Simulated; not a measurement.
# Ir3B2Er, a composed functional: a self-consistent calculation at fixed positions

Program: an electronic-structure code (development build), plane waves with its own PAW datasets. The cell is a known structure type with other elements put in, at an estimated volume. It was generated, and needn't be a real material.

## Input

Lengths are in Å, energies in eV and positions fractional. Keys for the starting density, mixing and convergence are left out.

```yaml
crystal:
  lattice:
    - [5.422001, 0.0, 0.0]
    - [2.711001, -4.698052, 0.0]
    - [0.049198, 0.0, -3.139074]
  atoms:
    - { symbol: Ir, position: [0.5, 0.5, 0.5] }
    - { symbol: Ir, position: [0.0, 0.5, 0.5] }
    - { symbol: B, position: [0.336, 0.328, 0.0] }
    - { symbol: B, position: [0.664, 0.672, 0.0] }
    - { symbol: Er, position: [0.0, 0.0, 0.0] }
    - { symbol: Ir, position: [0.5, 0.0, 0.5] }
kpoints:
  mp_grid: { grid: [4, 4, 6], shift: [0.0, 0.5, 0.5] }
magnetization:
  spin_polarized: false
scf:
  occupations: { method: fermi_dirac }
  lower_state_search: standard
hamiltonian:
  pseudopotentials: { kind: paw }
  xc: { exchange: r2scan, correlation: pbe }
basis:
  ecutwfc: 500
```

## Result

- Free energy: -48251.9441 eV per cell, -8041.9907 eV per atom (its zero depends on the PAW datasets)
- Energy extrapolated to zero smearing: -48251.7397 eV per cell
- Valence electrons: 79
- k-points at the start of the run: 30
- Spin: not polarised

Electrons near each atom are the smooth valence density's integral over a sphere (radii in Å: Ir 1.40, B 1.15, Er 1.40). The spheres may overlap, only waves up to 11 Å⁻¹ are summed, and the values aren't ionic charges.

| Atom | Electrons |
|---|---|
| Ir 1 | 16.36 |
| Ir 2 | 16.36 |
| B 3 | 3.18 |
| B 4 | 3.18 |
| Er 5 | 20.01 |
| Ir 6 | 16.41 |

Long-wave Fourier components of the smooth valence density, as its integral over the cell times exp(-iG·r), in electrons:

| h k l | d, Å | Re | Im |
|---|---|---|---|
| 0 1 0 | 4.698 | 2.53 | 0.00 |
| 1 1 0 | 4.696 | 2.34 | 0.00 |
| 1 0 0 | 4.696 | 2.34 | 0.00 |
| 0 0 1 | 3.139 | -13.4 | 0.00 |
| 1 2 0 | 2.712 | 6.61 | 0.00 |
| 1 -1 0 | 2.712 | 6.61 | 0.00 |
| 2 1 0 | 2.711 | 6.61 | 0.00 |
| 1 0 1 | 2.626 | 20.7 | 0.00 |
| 1 1 1 | 2.626 | 20.7 | 0.00 |
| 0 1 1 | 2.610 | 20.7 | 0.00 |
| 0 1 -1 | 2.610 | 20.7 | 0.00 |
| 1 0 -1 | 2.594 | 20.5 | 0.00 |
| 1 1 -1 | 2.594 | 20.5 | 0.00 |
| 0 2 0 | 2.349 | 33.3 | 0.00 |

This state isn't known to be the ground state.
